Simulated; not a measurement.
# BaNbO3, a composed functional: a self-consistent calculation at fixed positions

Program: an electronic-structure code (development build), plane waves with its own PAW datasets. The cell matches entry 2002122 of the Crystallography Open Database, at 0.988 times its volume per atom.

## Input

Lengths are in Å, energies in eV and positions fractional. Keys for the starting density, mixing and convergence are left out.

```yaml
crystal:
  lattice:
    - [4.023, 0.0, 0.0]
    - [0.0, 4.023, 0.0]
    - [0.0, 0.0, 4.023]
  atoms:
    - { symbol: Ba, position: [0.5, 0.5, 0.5] }
    - { symbol: Nb, position: [0.0, 0.0, 0.0] }
    - { symbol: O, position: [0.0, 0.0, 0.5] }
    - { symbol: O, position: [0.5, 0.0, 0.0] }
    - { symbol: O, position: [0.0, 0.5, 0.0] }
kpoints:
  mp_grid: { grid: [5, 5, 5], shift: [0.0, 0.0, 0.0] }
magnetization:
  spin_polarized: false
scf:
  occupations: { method: fermi_dirac, width: 0.0134 }
  lower_state_search: "off"
hamiltonian:
  pseudopotentials: { kind: paw }
  xc: { exchange: r2scan, correlation: pbe }
basis:
  ecutwfc: 500
```

## Result

- Free energy: -12240.6228 eV per cell, -2448.1246 eV per atom (its zero depends on the PAW datasets)
- Energy extrapolated to zero smearing: -12240.6205 eV per cell
- Valence electrons: 41
- k-points at the start of the run: 10
- Spin: not polarised

Electrons near each atom are the smooth valence density's integral over a sphere (radii in Å: Ba 1.40, Nb 1.40, O 0.95). The spheres may overlap, only waves up to 11 Å⁻¹ are summed, and the values aren't ionic charges.

| Atom | Electrons |
|---|---|
| Ba 1 | 7.45 |
| Nb 2 | 12.05 |
| O 3 | 5.83 |
| O 4 | 5.83 |
| O 5 | 5.83 |

Long-wave Fourier components of the smooth valence density, as its integral over the cell times exp(-iG·r), in electrons:

| h k l | d, Å | Re | Im |
|---|---|---|---|
| 0 0 1 | 4.023 | 8.58 | 0.00 |
| 0 1 0 | 4.023 | 8.58 | 0.00 |
| 1 0 0 | 4.023 | 8.58 | 0.00 |
| 0 1 1 | 2.845 | 5.00 | 0.00 |
| 0 1 -1 | 2.845 | 5.00 | 0.00 |
| 1 0 1 | 2.845 | 5.00 | 0.00 |
| 1 0 -1 | 2.845 | 5.00 | 0.00 |
| 1 1 0 | 2.845 | 5.00 | 0.00 |
| 1 -1 0 | 2.845 | 5.00 | 0.00 |
| 1 1 1 | 2.323 | -8.04 | 0.00 |
| 1 1 -1 | 2.323 | -8.04 | 0.00 |
| 1 -1 1 | 2.323 | -8.04 | 0.00 |
| 1 -1 -1 | 2.323 | -8.04 | 0.00 |
| 0 0 2 | 2.011 | 14.0 | 0.00 |

This state isn't known to be the ground state.
